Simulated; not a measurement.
# I2CH2, LDA: a self-consistent calculation at fixed positions

Program: an electronic-structure code (development build), plane waves with its own PAW datasets. The cell is disordered. It was generated, and needn't be a real material.

## Input

Lengths are in Å, energies in eV and positions fractional. Keys for the starting density, mixing and convergence are left out.

```yaml
crystal:
  lattice:
    - [5.604967, 0.209969, -0.197174]
    - [0.992976, 4.839832, -0.583319]
    - [-0.000639, -0.161563, 4.568739]
  atoms:
    - { symbol: I, position: [0.712948, 0.592796, 0.042138] }
    - { symbol: I, position: [0.034804, 0.068492, 0.467841] }
    - { symbol: C, position: [0.36217, 0.492801, 0.526629] }
    - { symbol: H, position: [0.61153, 0.915993, 0.59162] }
    - { symbol: H, position: [0.572215, 0.149326, 0.209643] }
kpoints:
  mp_grid: { grid: [4, 4, 4], shift: [0.0, 0.0, 0.5] }
magnetization:
  spin_polarized: false
scf:
  occupations: { method: fermi_dirac, width: 0.0665 }
  lower_state_search: "off"
hamiltonian:
  pseudopotentials: { kind: paw }
  xc: lda
basis:
  ecutwfc: 420
```

## Result

- Free energy: -14975.2842 eV per cell, -2995.0568 eV per atom (its zero depends on the PAW datasets)
- Energy extrapolated to zero smearing: -14975.2564 eV per cell
- Valence electrons: 40
- k-points at the start of the run: 32
- Spin: not polarised

Electrons near each atom are the smooth valence density's integral over a sphere (radii in Å: I 1.40, C 1.06, H 0.66). The spheres may overlap, only waves up to 11 Å⁻¹ are summed, and the values aren't ionic charges.

| Atom | Electrons |
|---|---|
| I 1 | 14.86 |
| I 2 | 14.88 |
| C 3 | 2.85 |
| H 4 | 0.39 |
| H 5 | 0.41 |

Long-wave Fourier components of the smooth valence density, as its integral over the cell times exp(-iG·r), in electrons:

| h k l | d, Å | Re | Im |
|---|---|---|---|
| 1 0 0 | 5.449 | 7.08 | 9.04 |
| 0 1 0 | 4.777 | -0.89 | 1.39 |
| 0 0 1 | 4.519 | -3.54 | -5.89 |
| 1 1 0 | 4.107 | 6.61 | -16.3 |
| 0 1 -1 | 3.554 | -17.3 | 10.6 |
| 1 0 -1 | 3.479 | -14.2 | 16.0 |
| 1 0 1 | 3.478 | -8.72 | 13.1 |
| 1 1 -1 | 3.251 | -9.13 | -4.39 |
| 1 -1 0 | 3.232 | 19.1 | -3.14 |
| 0 1 1 | 3.065 | -15.6 | 9.32 |
| 1 1 1 | 2.864 | -14.8 | -5.17 |
| 1 -1 1 | 2.762 | -5.59 | -12.9 |
| 2 0 0 | 2.724 | 0.27 | -7.11 |
| 2 1 0 | 2.653 | 15.2 | -10.4 |

This state isn't known to be the ground state.
